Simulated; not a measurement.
# Rb4Sb2S6, PBE: a self-consistent calculation at fixed positions

Program: an electronic-structure code (development build), plane waves with its own PAW datasets. The cell is a known structure type with other elements put in, at an estimated volume. It was generated, and needn't be a real material.

## Input

Lengths are in Å, energies in eV and positions fractional. Keys for the starting density, mixing and convergence are left out.

```yaml
crystal:
  lattice:
    - [0.0, 7.030878, 0.0]
    - [6.844353, -3.515439, 0.0]
    - [1.200172, 3.515439, -8.027697]
  atoms:
    - { symbol: Rb, position: [0.87773, 0.56934, 0.81388] }
    - { symbol: Rb, position: [0.12227, 0.43066, 0.18612] }
    - { symbol: Rb, position: [0.28174, 0.20058, 0.6371] }
    - { symbol: Rb, position: [0.71826, 0.79942, 0.3629] }
    - { symbol: Sb, position: [0.43522, 0.05449, 0.18405] }
    - { symbol: Sb, position: [0.56478, 0.94551, 0.81595] }
    - { symbol: S, position: [0.7426, 0.0, 0.0] }
    - { symbol: S, position: [0.2574, 0.0, 0.0] }
    - { symbol: S, position: [0.5697, 0.364, 0.2246] }
    - { symbol: S, position: [0.4303, 0.636, 0.7754] }
    - { symbol: S, position: [0.2107, 0.8245, 0.4031] }
    - { symbol: S, position: [0.7893, 0.1755, 0.5969] }
kpoints:
  mp_grid: { grid: [3, 3, 3], shift: [0.0, 0.0, 0.0] }
magnetization:
  spin_polarized: false
scf:
  occupations: { method: fermi_dirac }
  lower_state_search: "off"
hamiltonian:
  pseudopotentials: { kind: paw }
  xc: pbe
basis:
  ecutwfc: 420
```

## Result

- Free energy: -31456.3188 eV per cell, -2621.3599 eV per atom (its zero depends on the PAW datasets)
- Energy extrapolated to zero smearing: -31456.2307 eV per cell
- Valence electrons: 102
- k-points at the start of the run: 10
- Spin: not polarised

Electrons near each atom are the smooth valence density's integral over a sphere (radii in Å: Rb 1.40, Sb 1.40, S 1.32). The spheres may overlap, only waves up to 11 Å⁻¹ are summed, and the values aren't ionic charges.

| Atom | Electrons |
|---|---|
| Rb 1 | 7.45 |
| Rb 2 | 7.45 |
| Rb 3 | 7.46 |
| Rb 4 | 7.46 |
| Sb 5 | 13.71 |
| Sb 6 | 13.71 |
| S 7 | 5.53 |
| S 8 | 5.53 |
| S 9 | 5.48 |
| S 10 | 5.48 |
| S 11 | 5.46 |
| S 12 | 5.46 |

Long-wave Fourier components of the smooth valence density, as its integral over the cell times exp(-iG·r), in electrons:

| h k l | d, Å | Re | Im |
|---|---|---|---|
| 0 0 1 | 8.028 | 10.5 | 0.00 |
| 0 1 0 | 6.769 | 24.1 | 0.00 |
| 1 0 1 | 5.955 | -16.5 | 0.00 |
| 1 -1 0 | 5.955 | -16.5 | 0.00 |
| 1 0 0 | 5.686 | -22.6 | 0.00 |
| 1 -1 1 | 5.686 | -22.6 | 0.00 |
| 0 1 1 | 5.599 | 1.53 | 0.00 |
| 0 1 -1 | 4.835 | 11.5 | 0.00 |
| 1 0 2 | 4.206 | 0.61 | 0.00 |
| 1 -1 -1 | 4.206 | 0.61 | 0.00 |
| 0 0 2 | 4.014 | -20.7 | 0.00 |
| 1 0 -1 | 3.932 | 1.32 | 0.00 |
| 1 -1 2 | 3.932 | 1.32 | 0.00 |
| 1 1 1 | 3.803 | -5.54 | 0.00 |

This state isn't known to be the ground state.
